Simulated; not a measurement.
# La4Pd4Pb2, PBE: a self-consistent calculation at fixed positions

Program: an electronic-structure code (development build), plane waves with its own PAW datasets. The cell is a known structure type with other elements put in, then strained and with its atoms displaced. It was generated, and needn't be a real material.

## Input

Lengths are in Å, energies in eV and positions fractional. Keys for the starting density, mixing and convergence are left out.

```yaml
crystal:
  lattice:
    - [8.06152, -0.061772, -0.109338]
    - [-0.061772, 7.904394, -0.023019]
    - [-0.052033, -0.010954, 3.770874]
  atoms:
    - { symbol: La, position: [0.167681, 0.67409, 0.457721] }
    - { symbol: La, position: [0.3401, 0.174824, 0.508693] }
    - { symbol: La, position: [0.817861, 0.319928, 0.48338] }
    - { symbol: La, position: [0.675768, 0.843839, 0.471707] }
    - { symbol: Pd, position: [0.369399, 0.869618, 0.97972] }
    - { symbol: Pd, position: [0.106127, 0.363886, 0.960812] }
    - { symbol: Pd, position: [0.616649, 0.134619, 0.989086] }
    - { symbol: Pd, position: [0.876659, 0.608799, 0.028768] }
    - { symbol: Pb, position: [0.014386, 0.998885, 0.99699] }
    - { symbol: Pb, position: [0.494166, 0.494625, 0.998436] }
kpoints:
  mp_grid: { grid: [3, 3, 5], shift: [0.0, 0.5, 0.5] }
magnetization:
  spin_polarized: false
scf:
  occupations: { method: gaussian, width: 0.0197 }
  lower_state_search: "off"
hamiltonian:
  pseudopotentials: { kind: paw }
  xc: pbe
basis:
  ecutwfc: 420
```

## Result

- Free energy: -76712.2272 eV per cell, -7671.2227 eV per atom (its zero depends on the PAW datasets)
- Energy extrapolated to zero smearing: -76712.2255 eV per cell
- Valence electrons: 144
- k-points at the start of the run: 23
- Spin: not polarised

Electrons near each atom are the smooth valence density's integral over a sphere (radii in Å: La 1.40, Pd 1.40, Pb 1.40). The spheres may overlap, only waves up to 11 Å⁻¹ are summed, and the values aren't ionic charges.

| Atom | Electrons |
|---|---|
| La 1 | 8.31 |
| La 2 | 8.31 |
| La 3 | 8.34 |
| La 4 | 8.25 |
| Pd 5 | 17.38 |
| Pd 6 | 17.37 |
| Pd 7 | 17.47 |
| Pd 8 | 17.37 |
| Pb 9 | 12.12 |
| Pb 10 | 12.10 |

Long-wave Fourier components of the smooth valence density, as its integral over the cell times exp(-iG·r), in electrons:

| h k l | d, Å | Re | Im |
|---|---|---|---|
| 1 0 0 | 8.059 | 0.51 | -0.46 |
| 0 1 0 | 7.904 | -0.27 | -3.43 |
| 1 -1 0 | 5.687 | -19.2 | -3.18 |
| 1 1 0 | 5.599 | -13.5 | -2.21 |
| 2 0 0 | 4.029 | 10.1 | -0.59 |
| 0 2 0 | 3.952 | 4.48 | 1.41 |
| 0 0 1 | 3.770 | 50.1 | 1.06 |
| 2 -1 0 | 3.613 | 20.0 | 0.41 |
| 1 -2 0 | 3.570 | -18.4 | 0.89 |
| 2 1 0 | 3.567 | -24.3 | -7.51 |
| 1 2 0 | 3.526 | 22.2 | 2.85 |
| 1 0 -1 | 3.451 | -3.54 | 0.30 |
| 0 1 -1 | 3.411 | -6.36 | -3.31 |
| 0 1 1 | 3.394 | 3.51 | 0.61 |

This state isn't known to be the ground state.
